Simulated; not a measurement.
# In2As4Co4, a composed functional: a self-consistent calculation at fixed positions

Program: an electronic-structure code (development build), plane waves with its own PAW datasets. The cell is a known structure type with other elements put in, at an estimated volume. It was generated, and needn't be a real material.

## Input

Lengths are in Å, energies in eV and positions fractional. Keys for the starting density, mixing and convergence are left out.

```yaml
crystal:
  lattice:
    - [7.287396, 0.0, 0.0]
    - [0.0, 7.287396, 0.0]
    - [0.0, 0.0, 3.475013]
  atoms:
    - { symbol: In, position: [0.0, 0.0, 0.0] }
    - { symbol: In, position: [0.5, 0.5, 0.0] }
    - { symbol: As, position: [0.1703, 0.6703, 0.5] }
    - { symbol: As, position: [0.3297, 0.1703, 0.5] }
    - { symbol: As, position: [0.8297, 0.3297, 0.5] }
    - { symbol: As, position: [0.6703, 0.8297, 0.5] }
    - { symbol: Co, position: [0.3717, 0.8717, 0.0] }
    - { symbol: Co, position: [0.1283, 0.3717, 0.0] }
    - { symbol: Co, position: [0.6283, 0.1283, 0.0] }
    - { symbol: Co, position: [0.8717, 0.6283, 0.0] }
kpoints:
  mp_grid: { grid: [2, 2, 3], shift: [0, 0, 0] }
magnetization:
  spin_polarized: false
scf:
  occupations: { method: gaussian, width: 0.1755 }
hamiltonian:
  pseudopotentials: { kind: paw }
  xc:
    exchange: pbe
    correlation: pbe
    exx: { coeff: 0.26, omega: 0.179 }
basis:
  ecutwfc: 420
```

## Result

The hybrid ran on the mesh above. Its free energy and density were then corrected to a 3×3×5 mesh, by adding the change that a PBE run showed between the two meshes.

- Free energy: -51121.3075 eV per cell, -5112.1308 eV per atom (its zero depends on the PAW datasets)
- Valence electrons: 154
- k-points at the start of the run: 6
- Spin: not polarised

Electrons near each atom are the smooth valence density's integral over a sphere (radii in Å: In 1.40, As 1.40, Co 1.39). The spheres may overlap, only waves up to 11 Å⁻¹ are summed, and the values aren't ionic charges.

| Atom | Electrons |
|---|---|
| In 1 | 11.31 |
| In 2 | 11.31 |
| As 3 | 13.79 |
| As 4 | 13.79 |
| As 5 | 13.79 |
| As 6 | 13.79 |
| Co 7 | 16.36 |
| Co 8 | 16.36 |
| Co 9 | 16.36 |
| Co 10 | 16.36 |

Long-wave Fourier components of the smooth valence density, as its integral over the cell times exp(-iG·r), in electrons:

| h k l | d, Å | Re | Im |
|---|---|---|---|
| 1 1 0 | 5.153 | -20.1 | 0.00 |
| 1 -1 0 | 5.153 | -20.1 | 0.00 |
| 0 2 0 | 3.644 | -8.99 | 0.00 |
| 2 0 0 | 3.644 | -8.99 | 0.00 |
| 0 0 1 | 3.475 | 27.4 | 0.00 |
| 1 2 0 | 3.259 | 6.86 | 0.00 |
| 1 -2 0 | 3.259 | -6.86 | 0.00 |
| 2 1 0 | 3.259 | -6.86 | 0.00 |
| 2 -1 0 | 3.259 | 6.86 | 0.00 |
| 1 1 1 | 2.881 | -0.20 | 0.00 |
| 1 1 -1 | 2.881 | -0.20 | 0.00 |
| 1 -1 1 | 2.881 | -0.20 | 0.00 |
| 1 -1 -1 | 2.881 | -0.20 | 0.00 |
| 2 2 0 | 2.576 | 23.5 | 0.00 |

This state isn't known to be the ground state.
